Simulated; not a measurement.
# CoScO3, PBEsol with spin-orbit coupling: a self-consistent calculation at fixed positions

Program: an electronic-structure code (development build), plane waves with its own PAW datasets. The cell is a known structure type with other elements put in, then strained and with its atoms displaced. It was generated, and needn't be a real material.

## Input

Lengths are in Å, energies in eV and positions fractional. Keys for the starting density, mixing and convergence are left out.

```yaml
crystal:
  lattice:
    - [3.511645, -0.00822, 0.023536]
    - [-0.00822, 3.568408, 0.053819]
    - [0.023536, 0.053819, 3.643188]
  atoms:
    - { symbol: Co, position: [0.492075, 0.508042, 0.475487], spin: 3, spin_axis: [0.00646, 0.01477, 0.99987] }
    - { symbol: Sc, position: [0.998686, 0.939127, 0.933768] }
    - { symbol: O, position: [0.529522, 0.483927, 0.023516] }
    - { symbol: O, position: [0.02794, 0.479067, 0.486447] }
    - { symbol: O, position: [0.522371, 0.974575, 0.519821] }
kpoints:
  mp_grid: { grid: [5, 5, 5], shift: [0.5, 0.0, 0.0] }
magnetization:
  noncollinear: true
  spin_orbit: true
scf:
  occupations: { method: gaussian, width: 0.0103 }
hamiltonian:
  pseudopotentials: { kind: paw_fr }
  xc: pbesol
basis:
  ecutwfc: 420
```

## Result

- Free energy: -8887.9749 eV per cell, -1777.5950 eV per atom (its zero depends on the PAW datasets)
- Energy extrapolated to zero smearing: -8887.9749 eV per cell
- Valence electrons: 46
- k-points at the start of the run: 125
- Spin: spinor wavefunctions, with every site's spin moment under 0.01 μB

Electrons near each atom are the smooth valence density's integral over a sphere (radii in Å: Co 1.39, Sc 1.40, O 0.95). The spheres may overlap, only waves up to 11 Å⁻¹ are summed, and the values aren't ionic charges.

| Atom | Electrons |
|---|---|
| Co 1 | 19.92 |
| Sc 2 | 9.44 |
| O 3 | 5.80 |
| O 4 | 5.86 |
| O 5 | 5.82 |

Long-wave Fourier components of the smooth valence density, as its integral over the cell times exp(-iG·r), in electrons:

| h k l | d, Å | Re | Im |
|---|---|---|---|
| 0 0 1 | 3.642 | -11.8 | 0.37 |
| 0 1 0 | 3.567 | -11.7 | 3.00 |
| 1 0 0 | 3.511 | -11.1 | 0.15 |
| 0 1 1 | 2.587 | 11.1 | 6.08 |
| 1 0 1 | 2.545 | 12.2 | 5.20 |
| 1 0 -1 | 2.511 | 12.3 | -2.19 |
| 0 1 -1 | 2.511 | 12.7 | -4.40 |
| 1 -1 0 | 2.509 | 12.4 | 0.46 |
| 1 1 0 | 2.496 | 12.2 | 1.79 |
| 1 1 1 | 2.089 | 2.63 | 0.62 |
| 1 -1 -1 | 2.077 | 2.32 | -4.75 |
| 1 -1 1 | 2.055 | 3.48 | -5.65 |
| 1 1 -1 | 2.030 | 3.72 | 1.66 |
| 0 0 2 | 1.821 | 18.3 | 4.30 |

This state isn't known to be the ground state.
